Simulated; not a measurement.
# Pd4Sb4Te4, a composed functional: a self-consistent calculation at fixed positions

Program: an electronic-structure code (development build), plane waves with its own PAW datasets. The cell is a slab in vacuum. It was generated, and needn't be a real material.

## Input

Lengths are in Å, energies in eV and positions fractional. Keys for the starting density, mixing and convergence are left out.

```yaml
crystal:
  lattice:
    - [6.557179, 0.0, 0.0]
    - [-0.019404, 6.583615, 0.0]
    - [0.0, 0.0, 22.80704637]
  atoms:
    - { symbol: Pd, position: [0.962817, 0.02497, 0.47556198], spin: 1.0 }
    - { symbol: Pd, position: [0.481151, 0.556484, 0.4776455], spin: 1.0 }
    - { symbol: Pd, position: [0.999256, 0.489044, 0.61928416], spin: 1.0 }
    - { symbol: Pd, position: [0.533306, 0.960523, 0.62730816], spin: 1.0 }
    - { symbol: Sb, position: [0.682775, 0.680477, 0.37269184] }
    - { symbol: Sb, position: [0.120311, 0.855744, 0.58873916] }
    - { symbol: Sb, position: [0.315918, 0.152101, 0.42172499] }
    - { symbol: Sb, position: [0.892677, 0.412623, 0.52077918] }
    - { symbol: Te, position: [0.338236, 0.357544, 0.59063497] }
    - { symbol: Te, position: [0.804676, 0.155267, 0.38191853] }
    - { symbol: Te, position: [0.60984, 0.871976, 0.52019035] }
    - { symbol: Te, position: [0.125427, 0.625401, 0.44050513] }
kpoints:
  mp_grid: { grid: [3, 3, 1], shift: [0.0, 0.5, 0.0] }
magnetization:
  spin_polarized: true
scf:
  occupations: { method: fermi_dirac, width: 0.0164 }
hamiltonian:
  pseudopotentials: { kind: paw }
  xc: { exchange: rpbe, correlation: pbe }
efield:
  axis: 3
  dipole_correction: true
basis:
  ecutwfc: 420
```

## Result

- Free energy: -81847.9005 eV per cell, -6820.6584 eV per atom (its zero depends on the PAW datasets)
- Energy extrapolated to zero smearing: -81847.8952 eV per cell
- Valence electrons: 196
- k-points at the start of the run: 5
- Spin: collinear, with every site's spin moment under 0.01 μB

Electrons near each atom are the smooth valence density's integral over a sphere (radii in Å: Pd 1.40, Sb 1.40, Te 1.40). The spheres may overlap, only waves up to 11 Å⁻¹ are summed, and the values aren't ionic charges.

| Atom | Electrons |
|---|---|
| Pd 1 | 17.35 |
| Pd 2 | 17.39 |
| Pd 3 | 17.42 |
| Pd 4 | 17.08 |
| Sb 5 | 12.83 |
| Sb 6 | 12.90 |
| Sb 7 | 12.85 |
| Sb 8 | 13.12 |
| Te 9 | 14.04 |
| Te 10 | 14.02 |
| Te 11 | 14.15 |
| Te 12 | 14.10 |

Long-wave Fourier components of the smooth valence density, as the integral over the cell of the density times exp(-iG·r), in electrons:

| h k l | d, Å | Re | Im |
|---|---|---|---|
| 0 0 1 | 22.807 | -167 | 5.93 |
| 0 0 2 | 11.403 | 95.5 | -7.12 |
| 0 0 3 | 7.602 | -18.8 | 1.35 |
| 0 1 0 | 6.584 | -1.71 | 8.07 |
| 1 0 0 | 6.557 | 5.55 | 4.63 |
| 0 1 1 | 6.325 | 0.15 | -9.31 |
| 0 1 -1 | 6.325 | 5.04 | -5.23 |
| 1 0 1 | 6.302 | 8.98 | -1.71 |
| 1 0 -1 | 6.302 | -20.9 | -1.72 |
| 0 0 4 | 5.702 | -28.6 | 9.68 |
| 0 1 2 | 5.702 | -0.51 | 9.67 |
| 0 1 -2 | 5.702 | -8.42 | 1.82 |
| 1 0 2 | 5.684 | -13.0 | -3.69 |
| 1 0 -2 | 5.684 | 25.6 | -3.63 |

This state isn't known to be the ground state.
